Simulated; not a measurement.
# Bi4La2Au2, a composed functional: a self-consistent calculation at fixed positions

Program: an electronic-structure code (development build), plane waves with its own PAW datasets. The cell matches entry 1561799 of the Crystallography Open Database, at 1.034 times its volume per atom.

## Input

Lengths are in Å, energies in eV and positions fractional. Keys for the starting density, mixing and convergence are left out.

```yaml
crystal:
  lattice:
    - [4.675496, 0.0, 0.0]
    - [0.0, 4.675496, 0.0]
    - [0.0, 0.0, 10.048827]
  atoms:
    - { symbol: Bi, position: [0.25, 0.25, 0.818] }
    - { symbol: Bi, position: [0.75, 0.75, 0.182] }
    - { symbol: La, position: [0.75, 0.75, 0.7622] }
    - { symbol: La, position: [0.25, 0.25, 0.2378] }
    - { symbol: Bi, position: [0.75, 0.25, 0.5] }
    - { symbol: Bi, position: [0.25, 0.75, 0.5] }
    - { symbol: Au, position: [0.75, 0.25, 0.0] }
    - { symbol: Au, position: [0.25, 0.75, 0.0] }
kpoints:
  mp_grid: { grid: [3, 3, 1], shift: [0, 0, 0] }
magnetization:
  spin_polarized: false
scf:
  occupations: { method: fermi_dirac }
hamiltonian:
  pseudopotentials: { kind: paw }
  xc:
    exchange: pbe
    correlation: pbe
    exx: { coeff: 0.438, omega: 0.133 }
basis:
  ecutwfc: 420
```

## Result

The hybrid ran on the mesh above. Its free energy and density were then corrected to a 4×4×2 mesh, by adding the change that a PBE run showed between the two meshes.

- Free energy: -88444.3373 eV per cell, -11055.5422 eV per atom (its zero depends on the PAW datasets)
- Valence electrons: 120
- k-points at the start of the run: 3
- Spin: not polarised

Electrons near each atom are the smooth valence density's integral over a sphere (radii in Å: Bi 1.40, La 1.40, Au 1.40). The spheres may overlap, only waves up to 11 Å⁻¹ are summed, and the values aren't ionic charges.

| Atom | Electrons |
|---|---|
| Bi 1 | 12.94 |
| Bi 2 | 12.94 |
| La 3 | 8.10 |
| La 4 | 8.10 |
| Bi 5 | 12.83 |
| Bi 6 | 12.83 |
| Au 7 | 17.88 |
| Au 8 | 17.88 |

Long-wave Fourier components of the smooth valence density, as its integral over the cell times exp(-iG·r), in electrons:

| h k l | d, Å | Re | Im |
|---|---|---|---|
| 0 0 1 | 10.049 | 21.4 | 0.00 |
| 0 0 2 | 5.024 | 25.3 | 0.00 |
| 0 1 1 | 4.239 | 6.95 | 0.00 |
| 0 1 -1 | 4.239 | -6.95 | 0.00 |
| 1 0 1 | 4.239 | 6.95 | 0.00 |
| 1 0 -1 | 4.239 | -6.95 | 0.00 |
| 0 1 2 | 3.423 | 12.1 | 0.00 |
| 0 1 -2 | 3.423 | -12.1 | 0.00 |
| 1 0 2 | 3.423 | 12.1 | 0.00 |
| 1 0 -2 | 3.423 | -12.1 | 0.00 |
| 0 0 3 | 3.350 | -10.9 | 0.00 |
| 1 1 0 | 3.306 | 16.5 | 0.00 |
| 1 -1 0 | 3.306 | -16.5 | 0.00 |
| 1 1 1 | 3.140 | 0.37 | 0.00 |

This state isn't known to be the ground state.
